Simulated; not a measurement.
# Bi2YIO4, r2SCAN: a self-consistent calculation at fixed positions

Program: an electronic-structure code (development build), plane waves with its own PAW datasets. The cell is strained, with displaced atoms. It was generated, and needn't be a real material.

## Input

Lengths are in Å, energies in eV and positions fractional. Keys for the starting density, mixing and convergence are left out.

```yaml
crystal:
  lattice:
    - [3.893736, -0.046808, -0.104857]
    - [-0.046808, 3.850975, 0.009891]
    - [-0.25697, 0.024239, 9.082538]
  atoms:
    - { symbol: Bi, position: [0.514455, 0.488515, 0.747996] }
    - { symbol: Bi, position: [0.496545, 0.514956, 0.258963] }
    - { symbol: "Y", position: [0.984827, 0.985135, 0.996573] }
    - { symbol: I, position: [0.980869, 0.989854, 0.506772] }
    - { symbol: O, position: [0.49583, 0.976648, 0.85904] }
    - { symbol: O, position: [0.012241, 0.490502, 0.861733] }
    - { symbol: O, position: [0.490209, 0.990407, 0.148717] }
    - { symbol: O, position: [0.994753, 0.508148, 0.136692] }
kpoints:
  mp_grid: { grid: [5, 5, 2], shift: [0.5, 0.0, 0.5] }
magnetization:
  spin_polarized: false
scf:
  occupations: { method: fermi_dirac }
  lower_state_search: "off"
hamiltonian:
  pseudopotentials: { kind: paw }
  xc: r2scan
basis:
  ecutwfc: 500
```

## Result

- Free energy: -38489.8098 eV per cell, -4811.2262 eV per atom (its zero depends on the PAW datasets)
- Energy extrapolated to zero smearing: -38489.8098 eV per cell
- Valence electrons: 82
- k-points at the start of the run: 25
- Spin: not polarised

Electrons near each atom are the smooth valence density's integral over a sphere (radii in Å: Bi 1.40, Y 1.40, I 1.40, O 0.95). The spheres may overlap, only waves up to 11 Å⁻¹ are summed, and the values aren't ionic charges.

| Atom | Electrons |
|---|---|
| Bi 1 | 12.83 |
| Bi 2 | 12.81 |
| Y 3 | 9.06 |
| I 4 | 15.17 |
| O 5 | 5.80 |
| O 6 | 5.80 |
| O 7 | 5.79 |
| O 8 | 5.77 |

Long-wave Fourier components of the smooth valence density, as the integral over the cell of the density times exp(-iG·r), in electrons:

| h k l | d, Å | Re | Im |
|---|---|---|---|
| 0 0 1 | 9.072 | 7.80 | 0.76 |
| 0 0 2 | 4.536 | -5.10 | 0.22 |
| 1 0 0 | 3.888 | -0.58 | 2.11 |
| 0 1 0 | 3.850 | -0.54 | 2.61 |
| 1 0 -1 | 3.647 | -3.32 | -2.04 |
| 0 1 1 | 3.550 | -3.35 | 0.81 |
| 0 1 -1 | 3.539 | -6.45 | 0.07 |
| 1 0 1 | 3.505 | -4.85 | -0.39 |
| 1 0 -2 | 3.036 | 31.7 | 2.81 |
| 0 0 3 | 3.024 | -19.2 | 2.02 |
| 0 1 2 | 2.942 | 29.6 | -0.42 |
| 0 1 -2 | 2.929 | 29.4 | 1.99 |
| 1 0 2 | 2.875 | 30.8 | -0.14 |
| 1 -1 0 | 2.769 | 11.2 | 0.93 |

This state isn't known to be the ground state.
